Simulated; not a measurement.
# Co4Pu2, r2SCAN: a self-consistent calculation at fixed positions

Program: an electronic-structure code (development build), plane waves with its own PAW datasets. The cell matches entry 1524238 of the Crystallography Open Database, at 1.012 times its volume per atom.

## Input

Lengths are in Å, energies in eV and positions fractional. Keys for the starting density, mixing and convergence are left out.

```yaml
crystal:
  lattice:
    - [0.0, 3.5347531, 3.5347531]
    - [3.5347531, 0.0, 3.5347531]
    - [3.5347531, 3.5347531, 0.0]
  atoms:
    - { symbol: Co, position: [0.625, 0.625, 0.625] }
    - { symbol: Co, position: [0.125, 0.625, 0.625] }
    - { symbol: Co, position: [0.625, 0.625, 0.125] }
    - { symbol: Co, position: [0.625, 0.125, 0.625] }
    - { symbol: Pu, position: [0.0, 0.0, 0.0] }
    - { symbol: Pu, position: [0.25, 0.25, 0.25] }
kpoints:
  mp_grid: { grid: [5, 5, 5], shift: [0.0, 0.0, 0.0] }
magnetization:
  spin_polarized: false
scf:
  occupations: { method: fermi_dirac, width: 0.0229 }
  lower_state_search: standard
hamiltonian:
  pseudopotentials: { kind: paw }
  xc: r2scan
basis:
  ecutwfc: 500
```

## Result

- Free energy: -50678.4452 eV per cell, -8446.4075 eV per atom (its zero depends on the PAW datasets)
- Energy extrapolated to zero smearing: -50678.4335 eV per cell
- Valence electrons: 100
- k-points at the start of the run: 10
- Spin: not polarised

Electrons near each atom are the smooth valence density's integral over a sphere (radii in Å: Co 1.39, Pu 1.40). The spheres may overlap, only waves up to 11 Å⁻¹ are summed, and the values aren't ionic charges.

| Atom | Electrons |
|---|---|
| Co 1 | 16.96 |
| Co 2 | 16.96 |
| Co 3 | 16.96 |
| Co 4 | 16.96 |
| Pu 5 | 13.32 |
| Pu 6 | 13.32 |

Long-wave Fourier components of the smooth valence density, as the integral over the cell of the density times exp(-iG·r), in electrons:

| h k l | d, Å | Re | Im |
|---|---|---|---|
| 0 0 1 | 4.082 | -10.0 | 10.0 |
| 0 1 0 | 4.082 | -10.0 | 10.0 |
| 1 0 0 | 4.082 | -10.0 | 10.0 |
| 1 1 1 | 4.082 | -10.0 | -10.0 |
| 0 1 -1 | 2.499 | 10.9 | 0.00 |
| 1 0 -1 | 2.499 | 10.9 | 0.00 |
| 1 1 2 | 2.499 | 10.9 | 0.00 |
| 1 2 1 | 2.499 | 10.9 | 0.00 |
| 1 -1 0 | 2.499 | 10.9 | 0.00 |
| 2 1 1 | 2.499 | 10.9 | 0.00 |
| 0 1 2 | 2.131 | 18.1 | 18.1 |
| 0 2 1 | 2.131 | 18.1 | 18.1 |
| 1 0 2 | 2.131 | 18.1 | 18.1 |
| 1 1 -1 | 2.131 | 18.1 | -18.1 |

This state isn't known to be the ground state. Spin polarisation was switched off, and a magnetic state may lie much lower.
